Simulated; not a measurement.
# Ta2P2O6H2, a composed functional: a self-consistent calculation at fixed positions

Program: an electronic-structure code (development build), plane waves with its own PAW datasets. The cell is a known structure type with other elements put in, then strained and with its atoms displaced. It was generated, and needn't be a real material.

## Input

Lengths are in Å, energies in eV and positions fractional. Keys for the starting density, mixing and convergence are left out.

```yaml
crystal:
  lattice:
    - [4.431674, -0.031173, 3.827827]
    - [3.363329, -5.822643, 0.041536]
    - [2.267062, 0.015171, -3.808126]
  atoms:
    - { symbol: Ta, position: [0.764614, 0.270048, 0.83141] }
    - { symbol: Ta, position: [0.042225, 0.723544, 0.588709] }
    - { symbol: P, position: [0.340461, 0.291785, 0.277777] }
    - { symbol: P, position: [0.617435, 0.719201, 0.025186] }
    - { symbol: O, position: [0.577401, 0.176013, 0.173918] }
    - { symbol: O, position: [0.759521, 0.85339, 0.82761] }
    - { symbol: O, position: [0.161847, 0.43648, 0.975406] }
    - { symbol: O, position: [0.587953, 0.575346, 0.923248] }
    - { symbol: O, position: [0.393773, 0.381171, 0.482235] }
    - { symbol: O, position: [0.802982, 0.584112, 0.427169] }
    - { symbol: H, position: [0.260256, 0.146338, 0.373558] }
    - { symbol: H, position: [0.400872, 0.836989, 0.00996] }
kpoints:
  mp_grid: { grid: [4, 3, 5], shift: [0.5, 0.0, 0.5] }
magnetization:
  spin_polarized: false
scf:
  occupations: { method: fermi_dirac }
  lower_state_search: "off"
hamiltonian:
  pseudopotentials: { kind: paw }
  xc: { exchange: r2scan, correlation: pbe }
basis:
  ecutwfc: 500
```

## Result

- Free energy: -24833.6541 eV per cell, -2069.4712 eV per atom (its zero depends on the PAW datasets)
- Energy extrapolated to zero smearing: -24833.5017 eV per cell
- Valence electrons: 74
- k-points at the start of the run: 30
- Spin: not polarised

Electrons near each atom are the smooth valence density's integral over a sphere (radii in Å: Ta 1.40, P 1.39, O 0.95, H 0.66). The spheres may overlap, only waves up to 11 Å⁻¹ are summed, and the values aren't ionic charges.

| Atom | Electrons |
|---|---|
| Ta 1 | 10.90 |
| Ta 2 | 11.02 |
| P 3 | 11.62 |
| P 4 | 9.63 |
| O 5 | 6.00 |
| O 6 | 5.83 |
| O 7 | 6.20 |
| O 8 | 6.39 |
| O 9 | 6.32 |
| O 10 | 5.82 |
| H 11 | 0.93 |
| H 12 | 0.98 |

Long-wave Fourier components of the smooth valence density, as its integral over the cell times exp(-iG·r), in electrons:

| h k l | d, Å | Re | Im |
|---|---|---|---|
| 0 1 0 | 5.814 | -16.5 | -1.18 |
| 1 1 0 | 5.186 | -2.79 | 15.3 |
| 1 0 0 | 5.146 | -3.16 | 13.2 |
| 0 0 1 | 4.092 | 4.06 | 8.51 |
| 0 1 1 | 4.079 | -5.55 | -7.17 |
| 1 0 -1 | 3.815 | 0.38 | -0.69 |
| 1 2 0 | 3.231 | 5.48 | -5.42 |
| 1 1 1 | 3.220 | 2.29 | -1.12 |
| 1 1 -1 | 3.205 | 1.35 | -14.7 |
| 1 -1 0 | 3.203 | 3.06 | -7.26 |
| 1 -1 -1 | 3.174 | 1.53 | 17.3 |
| 0 2 0 | 2.907 | -10.7 | 0.48 |
| 0 1 -1 | 2.905 | 7.63 | -3.45 |
| 0 2 1 | 2.891 | -4.76 | -2.34 |

This state isn't known to be the ground state.
